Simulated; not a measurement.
# Si2Se4, a composed functional: a self-consistent calculation at fixed positions

Program: an electronic-structure code (development build), plane waves with its own PAW datasets. The cell matches entry 7222961 of the Crystallography Open Database, at 0.993 times its volume per atom.

## Input

Lengths are in Å, energies in eV and positions fractional. Keys for the starting density, mixing and convergence are left out.

```yaml
crystal:
  lattice:
    - [-4.86911693, 3.00827613, 2.8735772]
    - [4.86911693, -3.00827613, 2.8735772]
    - [4.86911693, 3.00827613, -2.8735772]
  atoms:
    - { symbol: Si, position: [0.0, 0.0, 0.0] }
    - { symbol: Si, position: [0.5, 0.5, 0.0] }
    - { symbol: Se, position: [0.202, 0.121, 0.323] }
    - { symbol: Se, position: [0.798, 0.879, 0.677] }
    - { symbol: Se, position: [0.298, 0.621, 0.919] }
    - { symbol: Se, position: [0.702, 0.379, 0.081] }
kpoints:
  mp_grid: { grid: [4, 4, 4], shift: [0.5, 0.5, 0.5] }
magnetization:
  spin_polarized: false
scf:
  occupations: { method: methfessel_paxton, width: 0.0331 }
  lower_state_search: "off"
hamiltonian:
  pseudopotentials: { kind: paw }
  xc: { exchange: { slater: 0.82, rpw86: 0.18 }, correlation: lda }
basis:
  ecutwfc: 420
```

## Result

- Free energy: -22868.3310 eV per cell, -3811.3885 eV per atom (its zero depends on the PAW datasets)
- Energy extrapolated to zero smearing: -22868.3310 eV per cell
- Valence electrons: 72
- k-points at the start of the run: 17
- Spin: not polarised

Electrons near each atom are the smooth valence density's integral over a sphere (radii in Å: Si 1.40, Se 1.40). The spheres may overlap, only waves up to 11 Å⁻¹ are summed, and the values aren't ionic charges.

| Atom | Electrons |
|---|---|
| Si 1 | 6.98 |
| Si 2 | 6.98 |
| Se 3 | 15.60 |
| Se 4 | 15.60 |
| Se 5 | 15.60 |
| Se 6 | 15.60 |

Long-wave Fourier components of the smooth valence density, as its integral over the cell times exp(-iG·r), in electrons:

| h k l | d, Å | Re | Im |
|---|---|---|---|
| 0 0 1 | 5.119 | 17.0 | 0.00 |
| 1 -1 0 | 5.119 | 17.0 | 0.00 |
| 1 -1 -1 | 4.869 | 7.68 | 0.00 |
| 0 1 1 | 3.161 | -43.2 | 0.00 |
| 1 0 -2 | 3.161 | -43.2 | 0.00 |
| 2 -1 -1 | 3.161 | 43.2 | 0.00 |
| 1 -2 0 | 3.161 | 43.2 | 0.00 |
| 1 -1 1 | 3.008 | -33.7 | 0.00 |
| 1 1 -1 | 2.874 | 44.6 | 0.00 |
| 1 -1 -2 | 2.857 | -6.45 | 0.00 |
| 2 -2 -1 | 2.857 | -6.45 | 0.00 |
| 0 1 -2 | 2.571 | -15.6 | 0.00 |
| 1 0 1 | 2.571 | -15.6 | 0.00 |
| 1 -2 1 | 2.571 | 15.6 | 0.00 |

This state isn't known to be the ground state.
